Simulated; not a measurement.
# S6Ba2DyRu, PBE: a self-consistent calculation at fixed positions

Program: an electronic-structure code (development build), plane waves with its own PAW datasets. The cell is a known structure type with other elements put in, at an estimated volume. It was generated, and needn't be a real material.

## Input

Lengths are in Å, energies in eV and positions fractional. Keys for the starting density, mixing and convergence are left out.

```yaml
crystal:
  lattice:
    - [0.0, 4.78756225, 4.78756225]
    - [4.78756225, 0.0, 4.78756225]
    - [4.78756225, 4.78756225, 0.0]
  atoms:
    - { symbol: S, position: [0.7343, 0.2657, 0.2657] }
    - { symbol: S, position: [0.2657, 0.7343, 0.2657] }
    - { symbol: S, position: [0.2657, 0.7343, 0.7343] }
    - { symbol: S, position: [0.7343, 0.2657, 0.7343] }
    - { symbol: S, position: [0.2657, 0.2657, 0.7343] }
    - { symbol: S, position: [0.7343, 0.7343, 0.2657] }
    - { symbol: Ba, position: [0.25, 0.25, 0.25] }
    - { symbol: Ba, position: [0.75, 0.75, 0.75] }
    - { symbol: Dy, position: [0.0, 0.0, 0.0] }
    - { symbol: Ru, position: [0.5, 0.5, 0.5] }
kpoints:
  mp_grid: { grid: [3, 3, 3], shift: [0.0, 0.0, 0.0] }
magnetization:
  spin_polarized: true
scf:
  occupations: { method: fermi_dirac }
hamiltonian:
  pseudopotentials: { kind: paw }
  xc: pbe
basis:
  ecutwfc: 420
```

## Result

- Free energy: -33807.9753 eV per cell, -3380.7975 eV per atom (its zero depends on the PAW datasets)
- Energy extrapolated to zero smearing: -33807.8171 eV per cell
- Valence electrons: 92
- k-points at the start of the run: 4
- Spin: collinear
- Total spin moment of the cell: about 5.5 μB

Electrons near each atom are the smooth valence density's integral over a sphere (radii in Å: S 1.32, Ba 1.40, Dy 1.40, Ru 1.40). The spheres may overlap, only waves up to 11 Å⁻¹ are summed, and the values aren't ionic charges. The spin moments are the program's own, from other spheres that don't overlap.

| Atom | Electrons | Spin moment, μB |
|---|---|---|
| S 1 | 5.50 | 0.06 |
| S 2 | 5.50 | 0.06 |
| S 3 | 5.50 | 0.06 |
| S 4 | 5.50 | 0.06 |
| S 5 | 5.50 | 0.06 |
| S 6 | 5.50 | 0.06 |
| Ba 7 | 7.33 | 0.00 |
| Ba 8 | 7.33 | 0.00 |
| Dy 9 | 18.08 | 4.86 |
| Ru 10 | 15.88 | 0.09 |

Long-wave Fourier components of the smooth valence density, as its integral over the cell times exp(-iG·r), in electrons:

| h k l | d, Å | Re | Im |
|---|---|---|---|
| 0 0 1 | 5.528 | 0.65 | 0.00 |
| 0 1 0 | 5.528 | 0.65 | 0.00 |
| 1 0 0 | 5.528 | 0.65 | 0.00 |
| 1 1 1 | 5.528 | 0.65 | 0.00 |
| 0 1 1 | 4.788 | 25.5 | 0.00 |
| 1 0 1 | 4.788 | 25.5 | 0.00 |
| 1 1 0 | 4.788 | 25.5 | 0.00 |
| 1 2 1 | 3.385 | 26.2 | 0.00 |
| 2 1 1 | 3.385 | 26.2 | 0.00 |
| 0 1 -1 | 3.385 | 26.2 | 0.00 |
| 1 0 -1 | 3.385 | 26.2 | 0.00 |
| 1 1 2 | 3.385 | 26.2 | 0.00 |
| 1 -1 0 | 3.385 | 26.2 | 0.00 |
| 1 2 2 | 2.887 | 3.33 | 0.00 |

This state isn't known to be the ground state. An open f shell has many self-consistent states, and a run often ends in a higher one.
